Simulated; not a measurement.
# Bi2N4ClEu, a composed functional: a self-consistent calculation at fixed positions

Program: an electronic-structure code (development build), plane waves with its own PAW datasets. The cell is a known structure type with other elements put in, at an estimated volume. It was generated, and needn't be a real material.

## Input

Lengths are in Å, energies in eV and positions fractional. Keys for the starting density, mixing and convergence are left out.

```yaml
crystal:
  lattice:
    - [3.89241635, 0.0, 0.0]
    - [0.0, 3.89241635, 0.0]
    - [0.0, 0.0, 8.95973818]
  atoms:
    - { symbol: Bi, position: [0.5, 0.5, 0.7172] }
    - { symbol: Bi, position: [0.5, 0.5, 0.2828] }
    - { symbol: "N", position: [0.5, 0.0, 0.842] }
    - { symbol: "N", position: [0.0, 0.5, 0.842] }
    - { symbol: "N", position: [0.5, 0.0, 0.158] }
    - { symbol: "N", position: [0.0, 0.5, 0.158] }
    - { symbol: Cl, position: [0.0, 0.0, 0.5] }
    - { symbol: Eu, position: [0.0, 0.0, 0.0] }
kpoints:
  mp_grid: { grid: [5, 5, 2], shift: [0.0, 0.0, 0.0] }
magnetization:
  spin_polarized: false
scf:
  occupations: { method: fermi_dirac }
  lower_state_search: "off"
hamiltonian:
  pseudopotentials: { kind: paw }
  xc: { exchange: { b88: 0.32, pbe: 0.68 }, correlation: pbesol }
basis:
  ecutwfc: 420
```

## Result

- Free energy: -36259.8682 eV per cell, -4532.4835 eV per atom (its zero depends on the PAW datasets)
- Energy extrapolated to zero smearing: -36259.5782 eV per cell
- Valence electrons: 74
- k-points at the start of the run: 12
- Spin: not polarised

Electrons near each atom are the smooth valence density's integral over a sphere (radii in Å: Bi 1.40, N 1.02, Cl 1.28, Eu 1.40). The spheres may overlap, only waves up to 11 Å⁻¹ are summed, and the values aren't ionic charges.

| Atom | Electrons |
|---|---|
| Bi 1 | 12.85 |
| Bi 2 | 12.85 |
| N 3 | 4.72 |
| N 4 | 4.72 |
| N 5 | 4.72 |
| N 6 | 4.72 |
| Cl 7 | 6.18 |
| Eu 8 | 14.92 |

Long-wave Fourier components of the smooth valence density, as its integral over the cell times exp(-iG·r), in electrons:

| h k l | d, Å | Re | Im |
|---|---|---|---|
| 0 0 1 | 8.960 | 14.1 | 0.00 |
| 0 0 2 | 4.480 | -8.70 | 0.00 |
| 0 1 0 | 3.892 | -3.17 | 0.00 |
| 1 0 0 | 3.892 | -3.17 | 0.00 |
| 0 1 1 | 3.570 | 10.5 | 0.00 |
| 0 1 -1 | 3.570 | 10.5 | 0.00 |
| 1 0 1 | 3.570 | 10.5 | 0.00 |
| 1 0 -1 | 3.570 | 10.5 | 0.00 |
| 0 0 3 | 2.987 | 1.71 | 0.00 |
| 0 1 2 | 2.938 | 26.9 | 0.00 |
| 0 1 -2 | 2.938 | 26.9 | 0.00 |
| 1 0 2 | 2.938 | 26.9 | 0.00 |
| 1 0 -2 | 2.938 | 26.9 | 0.00 |
| 1 1 0 | 2.752 | 13.5 | 0.00 |

This state isn't known to be the ground state.
